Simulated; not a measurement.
# Sb2Na2Ti2O, r2SCAN +U: a self-consistent calculation at fixed positions

Program: an electronic-structure code (development build), plane waves with its own PAW datasets. The cell is strained, with displaced atoms. It was generated, and needn't be a real material.

## Input

Lengths are in Å, energies in eV and positions fractional. Keys for the starting density, mixing and convergence are left out.

```yaml
crystal:
  lattice:
    - [-0.021927, 4.274233, 0.201214]
    - [4.273975, -0.021927, -0.004552]
    - [2.1351, 1.724996, -7.994599]
  atoms:
    - { symbol: Sb, position: [0.115607, 0.118612, 0.766707] }
    - { symbol: Sb, position: [0.856636, 0.877694, 0.235344] }
    - { symbol: Na, position: [0.333995, 0.327022, 0.350357] }
    - { symbol: Na, position: [0.679305, 0.704046, 0.632586] }
    - { symbol: Ti, position: [0.504607, 0.005883, 0.991349] }
    - { symbol: Ti, position: [0.998835, 0.503154, 0.016522] }
    - { symbol: O, position: [0.476782, 0.547798, 0.998174] }
kpoints:
  mp_grid: { grid: [4, 4, 3], shift: [0.5, 0.5, 0.5] }
magnetization:
  spin_polarized: true
scf:
  occupations: { method: fermi_dirac }
hamiltonian:
  pseudopotentials: { kind: paw }
  xc: r2scan
  hubbard:
    projectors: all-electron-ortho-atomic
    sites: [{ species: Ti, l: d, u_eff: 4.61 }]
basis:
  ecutwfc: 500
```

## Result

- Free energy: -21551.8104 eV per cell, -3078.8301 eV per atom (its zero depends on the PAW datasets)
- Energy extrapolated to zero smearing: -21551.7966 eV per cell
- Valence electrons: 78
- k-points at the start of the run: 24
- Spin: collinear
- Total spin moment of the cell: about 2.1 μB

Electrons near each atom are the smooth valence density's integral over a sphere (radii in Å: Sb 1.40, Na 1.40, Ti 1.40, O 0.95). The spheres may overlap, only waves up to 11 Å⁻¹ are summed, and the values aren't ionic charges. The spin moments are the program's own, from other spheres that don't overlap.

| Atom | Electrons | Spin moment, μB |
|---|---|---|
| Sb 1 | 13.35 | -0.10 |
| Sb 2 | 13.40 | -0.09 |
| Na 3 | 8.27 | -0.01 |
| Na 4 | 8.25 | -0.01 |
| Ti 5 | 11.01 | 0.76 |
| Ti 6 | 10.89 | 0.87 |
| O 7 | 5.78 | -0.08 |

Long-wave Fourier components of the smooth valence density, as its integral over the cell times exp(-iG·r), in electrons:

| h k l | d, Å | Re | Im |
|---|---|---|---|
| 0 0 1 | 8.065 | 19.7 | -1.05 |
| 1 0 0 | 4.219 | 3.49 | 1.23 |
| 0 1 1 | 4.133 | 4.97 | 3.15 |
| 0 1 0 | 4.130 | 5.83 | 2.14 |
| 0 0 2 | 4.033 | -2.31 | -0.77 |
| 1 0 1 | 4.023 | 6.59 | -0.55 |
| 1 0 -1 | 3.507 | -4.29 | -1.64 |
| 0 1 2 | 3.348 | -2.01 | 3.82 |
| 0 1 -1 | 3.343 | -3.31 | -2.08 |
| 1 0 2 | 3.192 | -1.47 | -2.81 |
| 1 -1 0 | 3.032 | 20.7 | 3.85 |
| 1 1 1 | 3.002 | 21.0 | 0.78 |
| 1 -1 -1 | 2.906 | -16.6 | 1.36 |
| 1 1 0 | 2.877 | -18.0 | 1.04 |

This state isn't known to be the ground state.
